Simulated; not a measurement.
# ZrSi2, PBE: a self-consistent calculation at fixed positions

Program: an electronic-structure code (development build), plane waves with its own PAW datasets. The cell is a known structure type with other elements put in, then strained and with its atoms displaced. It was generated, and needn't be a real material.

## Input

Lengths are in Å, energies in eV and positions fractional. Keys for the starting density, mixing and convergence are left out.

```yaml
crystal:
  lattice:
    - [1.724051, 3.149202, -0.123553]
    - [-1.600023, 3.077595, -0.034838]
    - [-0.093805, -0.096694, 3.836745]
  atoms:
    - { symbol: Zr, position: [0.984917, 0.014176, 0.003396] }
    - { symbol: Si, position: [0.331959, 0.343118, 0.498399] }
    - { symbol: Si, position: [0.681337, 0.64742, 0.487642] }
kpoints:
  mp_grid: { grid: [6, 6, 5], shift: [0.0, 0.0, 0.5] }
magnetization:
  spin_polarized: false
scf:
  occupations: { method: fermi_dirac }
  lower_state_search: "off"
hamiltonian:
  pseudopotentials: { kind: paw }
  xc: pbe
basis:
  ecutwfc: 420
```

## Result

- Free energy: -5453.3860 eV per cell, -1817.7953 eV per atom (its zero depends on the PAW datasets)
- Energy extrapolated to zero smearing: -5453.3643 eV per cell
- Valence electrons: 20
- k-points at the start of the run: 92
- Spin: not polarised

Electrons near each atom are the smooth valence density's integral over a sphere (radii in Å: Zr 1.40, Si 1.40). The spheres may overlap, only waves up to 11 Å⁻¹ are summed, and the values aren't ionic charges.

| Atom | Electrons |
|---|---|
| Zr 1 | 10.46 |
| Si 2 | 4.87 |
| Si 3 | 4.88 |

Long-wave Fourier components of the smooth valence density, as its integral over the cell times exp(-iG·r), in electrons:

| h k l | d, Å | Re | Im |
|---|---|---|---|
| 0 0 1 | 3.829 | 3.76 | -0.34 |
| 1 1 0 | 3.108 | 5.04 | 0.05 |
| 1 0 0 | 2.977 | 4.86 | 0.63 |
| 0 1 0 | 2.881 | 4.44 | -0.56 |
| 1 1 -1 | 2.474 | 5.23 | 0.10 |
| 1 0 -1 | 2.432 | 4.91 | 0.48 |
| 1 1 1 | 2.358 | 4.64 | -0.05 |
| 0 1 1 | 2.325 | 4.61 | -0.42 |
| 0 1 -1 | 2.280 | 4.37 | -0.27 |
| 1 0 1 | 2.277 | 4.28 | 0.28 |
| 0 0 2 | 1.915 | 2.85 | -0.10 |
| 2 1 0 | 1.790 | 2.14 | 0.25 |
| 1 2 0 | 1.727 | 1.86 | -0.19 |
| 1 1 -2 | 1.667 | 2.12 | 0.09 |

This state isn't known to be the ground state.
